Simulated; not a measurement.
# Li8Br4Cl4, a composed functional: a self-consistent calculation at fixed positions

Program: an electronic-structure code (development build), plane waves with its own PAW datasets. The cell is a known structure type with other elements put in, then strained and with its atoms displaced. It was generated, and needn't be a real material.

## Input

Lengths are in Å, energies in eV and positions fractional. Keys for the starting density, mixing and convergence are left out.

```yaml
crystal:
  lattice:
    - [6.736538, 0.000218, 0.001388]
    - [0.000253, 7.843425, -0.000127]
    - [0.001489, -0.000127, 7.229332]
  atoms:
    - { symbol: Li, position: [0.351731, 0.362289, 0.049061] }
    - { symbol: Li, position: [0.151187, 0.119238, 0.603474] }
    - { symbol: Li, position: [0.130527, 0.666098, 0.518057] }
    - { symbol: Li, position: [0.30433, 0.89072, 0.131678] }
    - { symbol: Li, position: [0.871347, 0.127418, 0.953276] }
    - { symbol: Li, position: [0.683687, 0.391718, 0.39607] }
    - { symbol: Li, position: [0.623611, 0.853163, 0.467622] }
    - { symbol: Li, position: [0.777822, 0.629491, 0.911057] }
    - { symbol: Br, position: [0.202029, 0.629653, 0.913527] }
    - { symbol: Br, position: [0.282138, 0.360849, 0.407566] }
    - { symbol: Br, position: [0.711028, 0.876829, 0.122237] }
    - { symbol: Br, position: [0.785005, 0.142151, 0.595057] }
    - { symbol: Cl, position: [0.217935, 0.130853, 0.925956] }
    - { symbol: Cl, position: [0.271683, 0.875353, 0.448303] }
    - { symbol: Cl, position: [0.742866, 0.395116, 0.069758] }
    - { symbol: Cl, position: [0.781672, 0.634013, 0.602143] }
kpoints:
  mp_grid: { grid: [3, 3, 3], shift: [0.0, 0.5, 0.5] }
magnetization:
  spin_polarized: false
scf:
  occupations: { method: fermi_dirac }
  lower_state_search: "off"
hamiltonian:
  pseudopotentials: { kind: paw }
  xc: { exchange: { pbe: 0.84, slater: 0.16 }, correlation: lda }
basis:
  ecutwfc: 420
```

## Result

- Free energy: -17244.7718 eV per cell, -1077.7982 eV per atom (its zero depends on the PAW datasets)
- Energy extrapolated to zero smearing: -17244.7718 eV per cell
- Valence electrons: 80
- k-points at the start of the run: 14
- Spin: not polarised

Electrons near each atom are the smooth valence density's integral over a sphere (radii in Å: Li 1.40, Br 1.40, Cl 1.28). The spheres may overlap, only waves up to 11 Å⁻¹ are summed, and the values aren't ionic charges.

| Atom | Electrons |
|---|---|
| Li 1 | 2.77 |
| Li 2 | 2.82 |
| Li 3 | 3.12 |
| Li 4 | 2.65 |
| Li 5 | 2.72 |
| Li 6 | 2.64 |
| Li 7 | 2.82 |
| Li 8 | 2.98 |
| Br 9 | 6.13 |
| Br 10 | 6.14 |
| Br 11 | 6.16 |
| Br 12 | 6.16 |
| Cl 13 | 6.30 |
| Cl 14 | 6.35 |
| Cl 15 | 6.29 |
| Cl 16 | 6.30 |

Long-wave Fourier components of the smooth valence density, as its integral over the cell times exp(-iG·r), in electrons:

| h k l | d, Å | Re | Im |
|---|---|---|---|
| 0 1 0 | 7.843 | 0.08 | 0.52 |
| 0 0 1 | 7.229 | -0.48 | 0.18 |
| 1 0 0 | 6.737 | 2.00 | 0.19 |
| 0 1 -1 | 5.316 | -2.06 | -3.12 |
| 0 1 1 | 5.316 | -1.79 | -3.60 |
| 1 1 0 | 5.111 | -0.78 | -4.95 |
| 1 -1 0 | 5.110 | 1.04 | -3.35 |
| 1 0 1 | 4.929 | 0.04 | 8.45 |
| 1 0 -1 | 4.928 | 1.38 | -7.20 |
| 1 1 1 | 4.174 | 0.80 | -0.51 |
| 1 -1 1 | 4.174 | 2.78 | 1.51 |
| 1 1 -1 | 4.173 | -1.34 | -0.45 |
| 1 -1 -1 | 4.172 | 1.21 | -1.16 |
| 0 2 0 | 3.922 | -2.66 | 0.01 |

This state isn't known to be the ground state.
